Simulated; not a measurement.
# MoF3, r2SCAN: a self-consistent calculation at fixed positions

Program: an electronic-structure code (development build), plane waves with its own PAW datasets. The system is an isolated atom, molecule or cluster in a periodic box.

## Input

Lengths are in Å, energies in eV and positions fractional. Keys for the starting density, mixing and convergence are left out.

```yaml
crystal:
  lattice:
    - [12.571502, 0.0, 0.0]
    - [0.0, 11.042168, 0.0]
    - [0.0, 0.0, 12.259451]
  atoms:
    - { symbol: Mo, position: [0.523645379, 0.503684155, 0.522121311] }
    - { symbol: F, position: [0.563655158, 0.571314794, 0.386119577] }
    - { symbol: F, position: [0.623464704, 0.428685206, 0.613880423] }
    - { symbol: F, position: [0.376535296, 0.509147408, 0.567869725] }
kpoints:
  mp_grid: { grid: [1, 1, 1], shift: [0.0, 0.0, 0.0] }
magnetization:
  spin_polarized: false
scf:
  occupations: { method: cold, width: 0.0774 }
  lower_state_search: "off"
hamiltonian:
  pseudopotentials: { kind: paw }
  xc: r2scan
total_charge: 1
basis:
  ecutwfc: 500
```

## Result

- Free energy: -7386.7468 eV per cell, -1846.6867 eV per atom (its zero depends on the PAW datasets)
- Energy extrapolated to zero smearing: -7386.7468 eV per cell
- Valence electrons: 34
- k-points at the start of the run: 1
- Spin: not polarised

Electrons near each atom are the smooth valence density's integral over a sphere (radii in Å: Mo 1.40, F 0.96). The spheres may overlap, only waves up to 11 Å⁻¹ are summed, and the values aren't ionic charges.

| Atom | Electrons |
|---|---|
| Mo 1 | 12.48 |
| F 2 | 6.62 |
| F 3 | 6.63 |
| F 4 | 6.60 |

Long-wave Fourier components of the smooth valence density, as its integral over the cell times exp(-iG·r), in electrons:

| h k l | d, Å | Re | Im |
|---|---|---|---|
| 1 0 0 | 12.572 | -28.6 | 4.52 |
| 0 0 1 | 12.259 | -29.1 | 4.59 |
| 0 1 0 | 11.042 | -31.6 | 0.68 |
| 1 0 1 | 8.777 | 24.9 | -5.73 |
| 1 0 -1 | 8.777 | 24.2 | -0.27 |
| 1 1 0 | 8.296 | 27.7 | -4.82 |
| 1 -1 0 | 8.296 | 25.4 | -2.50 |
| 0 1 1 | 8.205 | 30.8 | -5.07 |
| 0 1 -1 | 8.205 | 23.5 | 3.82 |
| 1 1 1 | 6.871 | -27.3 | 8.21 |
| 1 1 -1 | 6.871 | -20.5 | -1.58 |
| 1 -1 1 | 6.871 | -19.7 | 1.95 |
| 1 -1 -1 | 6.871 | -24.6 | 0.86 |
| 2 0 0 | 6.286 | 15.6 | -8.03 |

This state isn't known to be the ground state.
